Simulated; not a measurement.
# B2Ni3Hf, PBE: a self-consistent calculation at fixed positions

Program: an electronic-structure code (development build), plane waves with its own PAW datasets. The cell is a known structure type with other elements put in, then strained and with its atoms displaced. It was generated, and needn't be a real material.

## Input

Lengths are in Å, energies in eV and positions fractional. Keys for the starting density, mixing and convergence are left out.

```yaml
crystal:
  lattice:
    - [2.446485, 4.18252, 0.039182]
    - [-2.464526, 4.192936, -0.010197]
    - [0.030974, 0.010497, 2.984793]
  atoms:
    - { symbol: B, position: [0.331429, 0.325435, 0.989741] }
    - { symbol: B, position: [0.661146, 0.681789, 0.995991] }
    - { symbol: Ni, position: [0.51192, 0.497733, 0.505475] }
    - { symbol: Ni, position: [0.494948, 0.018887, 0.496125] }
    - { symbol: Ni, position: [0.971407, 0.49709, 0.474754] }
    - { symbol: Hf, position: [0.002254, 0.989778, 0.996386] }
kpoints:
  mp_grid: { grid: [4, 4, 6], shift: [0.5, 0.5, 0.0] }
magnetization:
  spin_polarized: false
scf:
  occupations: { method: fermi_dirac }
  lower_state_search: "off"
hamiltonian:
  pseudopotentials: { kind: paw }
  xc: pbe
basis:
  ecutwfc: 420
```

## Result

- Free energy: -33554.6710 eV per cell, -5592.4452 eV per atom (its zero depends on the PAW datasets)
- Energy extrapolated to zero smearing: -33554.5937 eV per cell
- Valence electrons: 86
- k-points at the start of the run: 48
- Spin: not polarised

Electrons near each atom are the smooth valence density's integral over a sphere (radii in Å: B 1.15, Ni 1.38, Hf 1.40). The spheres may overlap, only waves up to 11 Å⁻¹ are summed, and the values aren't ionic charges.

| Atom | Electrons |
|---|---|
| B 1 | 3.11 |
| B 2 | 3.20 |
| Ni 3 | 18.55 |
| Ni 4 | 18.64 |
| Ni 5 | 18.58 |
| Hf 6 | 23.95 |

Long-wave Fourier components of the smooth valence density, as its integral over the cell times exp(-iG·r), in electrons:

| h k l | d, Å | Re | Im |
|---|---|---|---|
| 0 1 0 | 4.244 | 3.43 | -0.97 |
| 1 0 0 | 4.228 | 3.07 | 3.11 |
| 1 1 0 | 4.188 | 3.38 | -1.61 |
| 0 0 1 | 2.984 | -20.6 | -1.50 |
| 1 0 1 | 2.463 | 26.7 | -4.66 |
| 0 1 -1 | 2.458 | 26.1 | 1.32 |
| 1 -1 0 | 2.455 | 4.80 | -5.97 |
| 1 1 1 | 2.438 | 25.0 | 5.66 |
| 1 2 0 | 2.432 | 4.37 | 7.29 |
| 0 1 1 | 2.425 | 25.8 | 4.30 |
| 2 1 0 | 2.422 | 5.39 | -2.93 |
| 1 1 -1 | 2.422 | 25.7 | -0.12 |
| 1 0 -1 | 2.414 | 25.7 | -1.15 |
| 0 2 0 | 2.122 | 44.6 | -0.24 |

This state isn't known to be the ground state.
